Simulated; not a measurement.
# I6Lu2, r2SCAN: a self-consistent calculation at fixed positions

Program: an electronic-structure code (development build), plane waves with its own PAW datasets. The cell is a known structure type with other elements put in, at an estimated volume. It was generated, and needn't be a real material.

## Input

Lengths are in Å, energies in eV and positions fractional. Keys for the starting density, mixing and convergence are left out.

```yaml
crystal:
  lattice:
    - [4.120302, 6.069078, 0.0]
    - [4.120302, -6.069078, 0.0]
    - [0.0, 0.0, -5.506432]
  atoms:
    - { symbol: I, position: [0.3079, 0.1179, 0.75] }
    - { symbol: I, position: [0.6921, 0.8821, 0.25] }
    - { symbol: I, position: [0.1179, 0.3079, 0.25] }
    - { symbol: I, position: [0.8821, 0.6921, 0.75] }
    - { symbol: Lu, position: [0.3679, 0.6321, 0.75] }
    - { symbol: Lu, position: [0.6321, 0.3679, 0.25] }
    - { symbol: I, position: [0.8249, 0.1751, 0.75] }
    - { symbol: I, position: [0.1751, 0.8249, 0.25] }
kpoints:
  mp_grid: { grid: [3, 3, 3], shift: [0.5, 0.5, 0.0] }
magnetization:
  spin_polarized: false
scf:
  occupations: { method: gaussian, width: 0.188 }
  lower_state_search: "off"
hamiltonian:
  pseudopotentials: { kind: paw }
  xc: r2scan
basis:
  ecutwfc: 500
```

## Result

- Free energy: -74657.9557 eV per cell, -9332.2445 eV per atom (its zero depends on the PAW datasets)
- Energy extrapolated to zero smearing: -74657.9443 eV per cell
- Valence electrons: 152
- k-points at the start of the run: 8
- Spin: not polarised

Electrons near each atom are the smooth valence density's integral over a sphere (radii in Å: I 1.40, Lu 1.40). The spheres may overlap, only waves up to 11 Å⁻¹ are summed, and the values aren't ionic charges.

| Atom | Electrons |
|---|---|
| I 1 | 15.08 |
| I 2 | 15.08 |
| I 3 | 15.08 |
| I 4 | 15.08 |
| Lu 5 | 22.39 |
| Lu 6 | 22.39 |
| I 7 | 15.12 |
| I 8 | 15.12 |

Long-wave Fourier components of the smooth valence density, as the integral over the cell of the density times exp(-iG·r), in electrons:

| h k l | d, Å | Re | Im |
|---|---|---|---|
| 0 1 0 | 6.818 | -5.02 | 0.00 |
| 1 0 0 | 6.818 | -5.02 | 0.00 |
| 1 -1 0 | 6.069 | 0.31 | 0.00 |
| 0 1 1 | 4.284 | -12.8 | 0.00 |
| 0 1 -1 | 4.284 | 12.8 | 0.00 |
| 1 0 1 | 4.284 | 12.8 | 0.00 |
| 1 0 -1 | 4.284 | -12.8 | 0.00 |
| 1 1 0 | 4.120 | 19.3 | 0.00 |
| 1 -1 1 | 4.078 | -12.5 | 0.00 |
| 1 -1 -1 | 4.078 | 12.5 | 0.00 |
| 1 -2 0 | 3.632 | 4.32 | 0.00 |
| 2 -1 0 | 3.632 | 4.32 | 0.00 |
| 0 2 0 | 3.409 | -31.3 | 0.00 |
| 2 0 0 | 3.409 | -31.3 | 0.00 |

This state isn't known to be the ground state.
